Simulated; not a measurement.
# Ni2As2, PBE +U: a self-consistent calculation at fixed positions

Program: an electronic-structure code (development build), plane waves with its own PAW datasets. The cell is a known structure type with other elements put in, at an estimated volume. It was generated, and needn't be a real material.

## Input

Lengths are in Å, energies in eV and positions fractional. Keys for the starting density, mixing and convergence are left out.

```yaml
crystal:
  lattice:
    - [5.17287911, 2.58643955, 2.58643955]
    - [2.58643955, 5.17287911, 2.58643955]
    - [2.58643955, 2.58643955, 5.17287911]
  atoms:
    - { symbol: Ni, position: [0.0, 0.0, 0.0], spin: 2.0 }
    - { symbol: Ni, position: [0.5, 0.5, 0.5], spin: 2.0 }
    - { symbol: As, position: [0.25, 0.25, 0.25] }
    - { symbol: As, position: [0.75, 0.75, 0.75] }
kpoints:
  mp_grid: { grid: [6, 6, 6], shift: [0.0, 0.0, 0.0] }
magnetization:
  spin_polarized: true
scf:
  occupations: { method: fermi_dirac }
hamiltonian:
  pseudopotentials: { kind: paw }
  xc: pbe
  hubbard:
    sites: [{ species: Ni, l: d, u_eff: 6.84 }]
    projectors: all-electron-ortho-atomic
basis:
  ecutwfc: 420
```

## Result

- Free energy: -21386.2551 eV per cell, -5346.5638 eV per atom (its zero depends on the PAW datasets)
- Energy extrapolated to zero smearing: -21386.2178 eV per cell
- Valence electrons: 66
- k-points at the start of the run: 112 (the crystal's symmetry wasn't imposed)
- Spin: collinear
- Total spin moment of the cell: about 1.2 μB

Electrons near each atom are the smooth valence density's integral over a sphere (radii in Å: Ni 1.38, As 1.40). The spheres may overlap, only waves up to 11 Å⁻¹ are summed, and the values aren't ionic charges. The spin moments are the program's own, from other spheres that don't overlap.

| Atom | Electrons | Spin moment, μB |
|---|---|---|
| Ni 1 | 17.42 | 0.89 |
| Ni 2 | 17.42 | 0.89 |
| As 3 | 13.97 | -0.15 |
| As 4 | 13.97 | -0.15 |

Long-wave Fourier components of the smooth valence density, as the integral over the cell of the density times exp(-iG·r), in electrons:

| h k l | d, Å | Re | Im |
|---|---|---|---|
| 1 0 1 | 2.987 | 7.22 | 0.00 |
| 1 1 0 | 2.987 | 7.22 | 0.00 |
| 0 1 1 | 2.987 | 7.21 | 0.00 |
| 2 2 2 | 2.987 | 7.22 | 0.00 |
| 2 1 1 | 2.586 | 43.1 | 0.00 |
| 1 1 2 | 2.586 | 43.0 | 0.00 |
| 1 2 1 | 2.586 | 43.0 | 0.00 |
| 0 1 -1 | 1.829 | 32.4 | 0.00 |
| 1 0 -1 | 1.829 | 32.6 | 0.00 |
| 1 -1 0 | 1.829 | 32.6 | 0.00 |
| 3 2 3 | 1.829 | 32.6 | 0.00 |
| 2 3 3 | 1.829 | 32.4 | 0.00 |
| 3 3 2 | 1.829 | 32.6 | 0.00 |
| 0 0 2 | 1.560 | 5.64 | 0.00 |

This state isn't known to be the ground state.
